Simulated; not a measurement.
# Se6Sn2Cu4, r2SCAN: a self-consistent calculation at fixed positions

Program: an electronic-structure code (development build), plane waves with its own PAW datasets. The cell matches entry 1532689 of the Crystallography Open Database, at 1.031 times its volume per atom.

## Input

Lengths are in Å, energies in eV and positions fractional. Keys for the starting density, mixing and convergence are left out.

```yaml
crystal:
  lattice:
    - [3.51905498, 6.08614169, 0.0]
    - [3.51905498, -6.08614169, 0.0]
    - [2.30623114, 0.0, -6.6263295]
  atoms:
    - { symbol: Se, position: [0.762, 0.244, 0.014], spin: 0.0 }
    - { symbol: Se, position: [0.244, 0.762, 0.514], spin: 0.0 }
    - { symbol: Sn, position: [0.454, 0.272, 0.893], spin: 0.0 }
    - { symbol: Sn, position: [0.272, 0.454, 0.393], spin: 0.0 }
    - { symbol: Se, position: [0.052, 0.896, 0.015], spin: 0.0 }
    - { symbol: Se, position: [0.896, 0.052, 0.515], spin: 0.0 }
    - { symbol: Cu, position: [0.788, 0.952, 0.884], spin: 1.0 }
    - { symbol: Cu, position: [0.952, 0.788, 0.384], spin: 1.0 }
    - { symbol: Cu, position: [0.628, 0.114, 0.384], spin: 1.0 }
    - { symbol: Cu, position: [0.114, 0.628, 0.884], spin: 1.0 }
    - { symbol: Se, position: [0.409, 0.591, 0.0], spin: 0.0 }
    - { symbol: Se, position: [0.591, 0.409, 0.5], spin: 0.0 }
kpoints:
  mp_grid: { grid: [3, 3, 3], shift: [0.0, 0.0, 0.5] }
magnetization:
  spin_polarized: true
scf:
  occupations: { method: gaussian, width: 0.044 }
hamiltonian:
  pseudopotentials: { kind: paw }
  xc: r2scan
basis:
  ecutwfc: 500
```

## Result

- Free energy: -71474.9430 eV per cell, -5956.2453 eV per atom (its zero depends on the PAW datasets)
- Energy extrapolated to zero smearing: -71474.9430 eV per cell
- Valence electrons: 200
- k-points at the start of the run: 10
- Spin: collinear, with every site's spin moment under 0.01 μB

Electrons near each atom are the smooth valence density's integral over a sphere (radii in Å: Se 1.40, Sn 1.40, Cu 1.40). The spheres may overlap, only waves up to 11 Å⁻¹ are summed, and the values aren't ionic charges.

| Atom | Electrons |
|---|---|
| Se 1 | 15.12 |
| Se 2 | 15.12 |
| Sn 3 | 12.22 |
| Sn 4 | 12.22 |
| Se 5 | 15.13 |
| Se 6 | 15.13 |
| Cu 7 | 18.56 |
| Cu 8 | 18.56 |
| Cu 9 | 18.53 |
| Cu 10 | 18.53 |
| Se 11 | 15.11 |
| Se 12 | 15.11 |

Long-wave Fourier components of the smooth valence density, as its integral over the cell times exp(-iG·r), in electrons:

| h k l | d, Å | Re | Im |
|---|---|---|---|
| 1 -1 0 | 6.086 | -7.94 | 0.00 |
| 0 1 0 | 5.834 | 11.8 | 12.6 |
| 1 0 0 | 5.834 | 11.8 | 12.6 |
| 0 1 1 | 5.183 | -9.16 | 0.62 |
| 1 0 1 | 5.183 | 9.16 | -0.62 |
| 1 -1 1 | 4.482 | -7.02 | 9.31 |
| 1 -1 -1 | 4.482 | 7.02 | 9.31 |
| 0 1 -1 | 3.861 | -0.54 | 5.92 |
| 1 0 -1 | 3.861 | 0.54 | -5.92 |
| 1 -2 0 | 3.463 | 1.20 | -0.02 |
| 2 -1 0 | 3.463 | 1.20 | 0.02 |
| 1 1 0 | 3.324 | 62.2 | 84.7 |
| 0 1 2 | 3.322 | -7.10 | 8.61 |
| 1 0 2 | 3.322 | -7.10 | 8.61 |

This state isn't known to be the ground state.
